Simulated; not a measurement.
# LuS2K, a composed functional: a self-consistent calculation at fixed positions

Program: an electronic-structure code (development build), plane waves with its own PAW datasets. The cell is a known structure type with other elements put in, at an estimated volume. It was generated, and needn't be a real material.

## Input

Lengths are in Å, energies in eV and positions fractional. Keys for the starting density, mixing and convergence are left out.

```yaml
crystal:
  lattice:
    - [2.08359, 3.608884, 0.0]
    - [-2.08359, 3.608884, 0.0]
    - [0.0, -2.405919, 7.041531]
  atoms:
    - { symbol: Lu, position: [0.0, 0.0, 0.0] }
    - { symbol: S, position: [0.25716, 0.25716, 0.77148] }
    - { symbol: S, position: [0.74284, 0.74284, 0.22852] }
    - { symbol: K, position: [0.5, 0.5, 0.5] }
kpoints:
  mp_grid: { grid: [3, 3, 2], shift: [0, 0, 0] }
magnetization:
  spin_polarized: false
scf:
  occupations: { method: fermi_dirac }
hamiltonian:
  pseudopotentials: { kind: paw }
  xc: { exchange: pbesol, correlation: pbesol, exx: { coeff: 0.292 } }
basis:
  ecutwfc: 420
```

## Result

The hybrid ran on the mesh above. Its free energy and density were then corrected to a 5×5×3 mesh, by adding the change that a PBEsol run showed between the two meshes.

- Free energy: -17963.2284 eV per cell, -4490.8071 eV per atom (its zero depends on the PAW datasets)
- Valence electrons: 46
- k-points at the start of the run: 8
- Spin: not polarised

Electrons near each atom are the smooth valence density's integral over a sphere (radii in Å: Lu 1.40, S 1.32, K 1.40). The spheres may overlap, only waves up to 11 Å⁻¹ are summed, and the values aren't ionic charges.

| Atom | Electrons |
|---|---|
| Lu 1 | 22.55 |
| S 2 | 5.32 |
| S 3 | 5.32 |
| K 4 | 7.88 |

Long-wave Fourier components of the smooth valence density, as its integral over the cell times exp(-iG·r), in electrons:

| h k l | d, Å | Re | Im |
|---|---|---|---|
| 0 0 1 | 7.042 | 16.4 | 0.00 |
| 0 1 0 | 3.557 | 12.5 | 0.00 |
| 1 0 0 | 3.557 | 12.5 | 0.00 |
| 1 1 -1 | 3.557 | 12.5 | 0.00 |
| 0 0 2 | 3.521 | 17.8 | 0.00 |
| 0 1 -1 | 3.415 | 17.4 | 0.00 |
| 1 0 -1 | 3.415 | 17.4 | 0.00 |
| 1 1 0 | 3.415 | 17.4 | 0.00 |
| 1 1 -2 | 2.980 | 27.3 | 0.00 |
| 0 1 1 | 2.980 | 27.3 | 0.00 |
| 1 0 1 | 2.980 | 27.3 | 0.00 |
| 0 1 -2 | 2.744 | 10.6 | 0.00 |
| 1 0 -2 | 2.744 | 10.6 | 0.00 |
| 1 1 1 | 2.744 | 10.6 | 0.00 |

This state isn't known to be the ground state.
